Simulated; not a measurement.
# Ru4Pr2Ge4, r2SCAN: a self-consistent calculation at fixed positions

Program: an electronic-structure code (development build), plane waves with its own PAW datasets. The cell matches entry 1538019 of the Crystallography Open Database, at 1.026 times its volume per atom.

## Input

Lengths are in Å, energies in eV and positions fractional. Keys for the starting density, mixing and convergence are left out.

```yaml
crystal:
  lattice:
    - [-4.29908646, 4.29908646, 10.10683662]
    - [2.14954323, -2.14954323, 5.05341831]
    - [2.14954323, 2.14954323, -5.05341831]
  atoms:
    - { symbol: Ru, position: [0.375, 0.25, 0.5], spin: 2.0 }
    - { symbol: Ru, position: [0.875, 0.25, 0.5], spin: 2.0 }
    - { symbol: Ru, position: [0.125, 0.75, 0.5], spin: 2.0 }
    - { symbol: Ru, position: [0.625, 0.75, 0.5], spin: 2.0 }
    - { symbol: Pr, position: [0.0, 0.0, 0.0], spin: 2.0 }
    - { symbol: Pr, position: [0.5, 0.0, 0.0], spin: 2.0 }
    - { symbol: Ge, position: [0.1875, 0.375, 0.0] }
    - { symbol: Ge, position: [0.6875, 0.375, 0.0] }
    - { symbol: Ge, position: [0.3125, 0.625, 0.0] }
    - { symbol: Ge, position: [0.8125, 0.625, 0.0] }
kpoints:
  mp_grid: { grid: [3, 5, 6], shift: [0.0, 0.5, 0.0] }
magnetization:
  spin_polarized: true
scf:
  occupations: { method: fermi_dirac }
hamiltonian:
  pseudopotentials: { kind: paw }
  xc: r2scan
basis:
  ecutwfc: 500
```

## Result

- Free energy: -54678.8567 eV per cell, -5467.8857 eV per atom (its zero depends on the PAW datasets)
- Energy extrapolated to zero smearing: -54678.7225 eV per cell
- Valence electrons: 146
- k-points at the start of the run: 46 (the crystal's symmetry wasn't imposed)
- Spin: collinear
- Total spin moment of the cell: about 4.4 μB

Electrons near each atom are the smooth valence density's integral over a sphere (radii in Å: Ru 1.40, Pr 1.40, Ge 1.40). The spheres may overlap, only waves up to 11 Å⁻¹ are summed, and the values aren't ionic charges. The spin moments are the program's own, from other spheres that don't overlap.

| Atom | Electrons | Spin moment, μB |
|---|---|---|
| Ru 1 | 15.26 | -0.07 |
| Ru 2 | 15.26 | -0.08 |
| Ru 3 | 15.26 | -0.08 |
| Ru 4 | 15.26 | -0.07 |
| Pr 5 | 10.40 | 2.20 |
| Pr 6 | 10.40 | 2.20 |
| Ge 7 | 13.41 | 0.00 |
| Ge 8 | 13.41 | 0.00 |
| Ge 9 | 13.41 | 0.00 |
| Ge 10 | 13.41 | 0.00 |

Long-wave Fourier components of the smooth valence density, as its integral over the cell times exp(-iG·r), in electrons:

| h k l | d, Å | Re | Im |
|---|---|---|---|
| 2 1 -1 | 5.053 | -34.7 | 0.00 |
| 0 1 0 | 3.956 | -15.9 | 0.00 |
| 0 1 -1 | 3.956 | -15.9 | 0.00 |
| 2 0 0 | 3.956 | -15.9 | 0.00 |
| 2 0 -1 | 3.956 | -15.9 | 0.00 |
| 0 0 1 | 3.040 | 11.2 | 0.00 |
| 2 -1 0 | 3.040 | 11.2 | 0.00 |
| 2 2 -2 | 2.652 | 34.7 | 0.00 |
| 2 2 -1 | 2.652 | 34.7 | 0.00 |
| 4 1 -2 | 2.652 | 34.7 | 0.00 |
| 4 1 -1 | 2.652 | 34.7 | 0.00 |
| 0 2 -1 | 2.605 | 42.4 | 0.00 |
| 2 1 0 | 2.605 | 42.4 | 0.00 |
| 2 1 -2 | 2.605 | 42.4 | 0.00 |

This state isn't known to be the ground state. An open f shell has many self-consistent states, and a run often ends in a higher one.
